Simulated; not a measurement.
# Sb, a composed functional: a self-consistent calculation at fixed positions

Program: an electronic-structure code (development build), plane waves with its own PAW datasets. The system is an isolated atom, molecule or cluster in a periodic box.

## Input

Lengths are in Å, energies in eV and positions fractional. Keys for the starting density, mixing and convergence are left out.

```yaml
crystal:
  lattice:
    - [10.073558, 0.0, 0.0]
    - [0.0, 10.872045, 0.0]
    - [0.0, 0.0, 9.465307]
  atoms:
    - { symbol: Sb, position: [0.761341, 0.937134, 0.028887] }
kpoints:
  mp_grid: { grid: [1, 1, 1], shift: [0.0, 0.0, 0.0] }
magnetization:
  spin_polarized: false
scf:
  occupations: { method: fermi_dirac }
  lower_state_search: "off"
hamiltonian:
  pseudopotentials: { kind: paw }
  xc: { exchange: rpw86, correlation: pbe }
basis:
  ecutwfc: 420
```

## Result

- Free energy: -6531.5115 eV per cell, -6531.5115 eV per atom (its zero depends on the PAW datasets)
- Energy extrapolated to zero smearing: -6531.3036 eV per cell
- Valence electrons: 15
- k-points at the start of the run: 1
- Spin: not polarised

Electrons near each atom are the smooth valence density's integral over a sphere (radii in Å: Sb 1.40). The spheres may overlap, only waves up to 11 Å⁻¹ are summed, and the values aren't ionic charges.

| Atom | Electrons |
|---|---|
| Sb 1 | 12.79 |

Long-wave Fourier components of the smooth valence density, as its integral over the cell times exp(-iG·r), in electrons:

| h k l | d, Å | Re | Im |
|---|---|---|---|
| 0 1 0 | 10.872 | 13.1 | 5.47 |
| 1 0 0 | 10.074 | 1.00 | 14.1 |
| 0 0 1 | 9.465 | 13.8 | -2.53 |
| 1 1 0 | 7.389 | -4.27 | 12.7 |
| 1 -1 0 | 7.389 | 6.03 | 12.0 |
| 0 1 1 | 7.139 | 13.0 | 2.82 |
| 0 1 -1 | 7.139 | 11.2 | 7.26 |
| 1 0 1 | 6.898 | 3.30 | 12.8 |
| 1 0 -1 | 6.898 | -1.45 | 13.1 |
| 1 1 1 | 5.825 | -1.79 | 12.5 |
| 1 1 -1 | 5.825 | -6.10 | 11.0 |
| 1 -1 1 | 5.825 | 7.61 | 10.1 |
| 1 -1 -1 | 5.825 | 3.54 | 12.1 |
| 0 2 0 | 5.436 | 8.67 | 8.75 |

This state isn't known to be the ground state.
